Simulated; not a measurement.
# Ni4S4Tl2, PBE +U: a self-consistent calculation at fixed positions

Program: an electronic-structure code (development build), plane waves with its own PAW datasets. The cell is a slab in vacuum. It was generated, and needn't be a real material.

## Input

Lengths are in Å, energies in eV and positions fractional. Keys for the starting density, mixing and convergence are left out.

```yaml
crystal:
  lattice:
    - [3.72856, 0.0, 0.0]
    - [1.981309, 6.566334, 0.0]
    - [0.0, 0.0, 23.27524568]
  atoms:
    - { symbol: Ni, position: [0.215543, 0.554489, 0.3865413], spin: 2.0 }
    - { symbol: Ni, position: [0.155408, 0.699945, 0.53918301], spin: 2.0 }
    - { symbol: Ni, position: [0.706688, 0.60761, 0.46875927], spin: 2.0 }
    - { symbol: Ni, position: [0.629071, 0.775066, 0.61549654], spin: 2.0 }
    - { symbol: S, position: [0.34936, 0.413254, 0.4756326] }
    - { symbol: S, position: [0.263948, 0.563184, 0.63480514] }
    - { symbol: S, position: [0.669759, 0.73471, 0.36519486] }
    - { symbol: S, position: [0.574591, 0.896617, 0.52029905] }
    - { symbol: Tl, position: [0.930109, 0.09541, 0.42773001] }
    - { symbol: Tl, position: [0.867728, 0.243917, 0.58274716] }
kpoints:
  mp_grid: { grid: [5, 3, 1], shift: [0.5, 0.5, 0.0] }
magnetization:
  spin_polarized: true
scf:
  occupations: { method: fermi_dirac, width: 0.0506 }
  lower_state_search: full
hamiltonian:
  pseudopotentials: { kind: paw }
  xc: pbe
  hubbard:
    projectors: all-electron-ortho-atomic
    sites: [{ species: Ni, l: d, u_eff: 3.92 }]
efield:
  axis: 3
  dipole_correction: true
basis:
  ecutwfc: 420
```

## Result

- Free energy: -49849.8322 eV per cell, -4984.9832 eV per atom (its zero depends on the PAW datasets)
- Energy extrapolated to zero smearing: -49849.8141 eV per cell
- Valence electrons: 122
- k-points at the start of the run: 8
- Spin: collinear
- Total spin moment of the cell: about 0.3 μB

Electrons near each atom are the smooth valence density's integral over a sphere (radii in Å: Ni 1.38, S 1.32, Tl 1.40). The spheres may overlap, only waves up to 11 Å⁻¹ are summed, and the values aren't ionic charges. The spin moments are the program's own, from other spheres that don't overlap.

| Atom | Electrons | Spin moment, μB |
|---|---|---|
| Ni 1 | 17.64 | -0.92 |
| Ni 2 | 17.78 | 1.02 |
| Ni 3 | 17.89 | 0.99 |
| Ni 4 | 17.41 | -1.03 |
| S 5 | 5.54 | 0.09 |
| S 6 | 5.29 | -0.07 |
| S 7 | 5.32 | 0.00 |
| S 8 | 5.49 | 0.10 |
| Tl 9 | 11.18 | 0.01 |
| Tl 10 | 11.17 | 0.00 |

Long-wave Fourier components of the smooth valence density, as its integral over the cell times exp(-iG·r), in electrons:

| h k l | d, Å | Re | Im |
|---|---|---|---|
| 0 0 1 | 23.275 | -104 | 1.63 |
| 0 0 2 | 11.638 | 59.7 | -2.27 |
| 0 0 3 | 7.758 | -11.4 | 1.54 |
| 0 1 0 | 6.566 | -27.5 | 38.9 |
| 0 1 1 | 6.320 | 18.1 | -24.8 |
| 0 1 -1 | 6.320 | 27.8 | -39.8 |
| 0 0 4 | 5.819 | -20.0 | 0.16 |
| 0 1 2 | 5.719 | -4.00 | 4.57 |
| 0 1 -2 | 5.719 | -20.5 | 28.6 |
| 0 1 3 | 5.012 | -7.25 | 9.98 |
| 0 1 -3 | 5.012 | 11.1 | -13.3 |
| 0 0 5 | 4.655 | 26.3 | -1.96 |
| 0 1 4 | 4.355 | 10.0 | -10.8 |
| 0 1 -4 | 4.355 | -5.18 | 2.53 |

This state isn't known to be the ground state.
